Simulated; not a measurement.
# NaScSe2, r2SCAN: a self-consistent calculation at fixed positions

Program: an electronic-structure code (development build), plane waves with its own PAW datasets. The cell matches entry 7062019 of the Crystallography Open Database, at 1.020 times its volume per atom.

## Input

Lengths are in Å, energies in eV and positions fractional. Keys for the starting density, mixing and convergence are left out.

```yaml
crystal:
  lattice:
    - [1.97239, 3.416279, 0.0]
    - [-1.97239, 3.416279, 0.0]
    - [0.0, -2.277516, 6.947899]
  atoms:
    - { symbol: Na, position: [0.0, 0.0, 0.0], spin: 0.25 }
    - { symbol: Sc, position: [0.5, 0.5, 0.5], spin: 0.25 }
    - { symbol: Se, position: [0.23958, 0.23958, 0.71874], spin: 0.25 }
    - { symbol: Se, position: [0.76042, 0.76042, 0.28126], spin: 0.25 }
kpoints:
  mp_grid: { grid: [5, 5, 3], shift: [0.0, 0.0, 0.5] }
magnetization:
  spin_polarized: true
scf:
  occupations: { method: fermi_dirac, width: 0.0598 }
hamiltonian:
  pseudopotentials: { kind: paw }
  xc: r2scan
basis:
  ecutwfc: 500
total_charge: -1.0
```

## Result

- Free energy: -14583.7625 eV per cell, -3645.9406 eV per atom (its zero depends on the PAW datasets)
- Energy extrapolated to zero smearing: -14583.7469 eV per cell
- Valence electrons: 53
- k-points at the start of the run: 24
- Spin: collinear, with every site's spin moment under 0.01 μB

Electrons near each atom are the smooth valence density's integral over a sphere (radii in Å: Na 1.40, Sc 1.40, Se 1.40). The spheres may overlap, only waves up to 11 Å⁻¹ are summed, and the values aren't ionic charges.

| Atom | Electrons |
|---|---|
| Na 1 | 8.30 |
| Sc 2 | 9.66 |
| Se 3 | 15.28 |
| Se 4 | 15.28 |

Long-wave Fourier components of the smooth valence density, as its integral over the cell times exp(-iG·r), in electrons:

| h k l | d, Å | Re | Im |
|---|---|---|---|
| 0 0 1 | 6.948 | -7.18 | 0.00 |
| 0 0 2 | 3.474 | -8.13 | 0.00 |
| 0 1 0 | 3.371 | 1.50 | 0.00 |
| 1 1 -1 | 3.371 | 1.50 | 0.00 |
| 1 0 0 | 3.371 | 1.50 | 0.00 |
| 0 1 -1 | 3.246 | -9.28 | 0.00 |
| 1 1 0 | 3.246 | -9.28 | 0.00 |
| 1 0 -1 | 3.246 | -9.28 | 0.00 |
| 0 1 1 | 2.857 | 33.0 | 0.00 |
| 1 1 -2 | 2.857 | 33.0 | 0.00 |
| 1 0 1 | 2.857 | 33.0 | 0.00 |
| 0 1 -2 | 2.642 | 7.03 | 0.00 |
| 1 1 1 | 2.642 | 7.03 | 0.00 |
| 1 0 -2 | 2.642 | 7.03 | 0.00 |

This state isn't known to be the ground state.
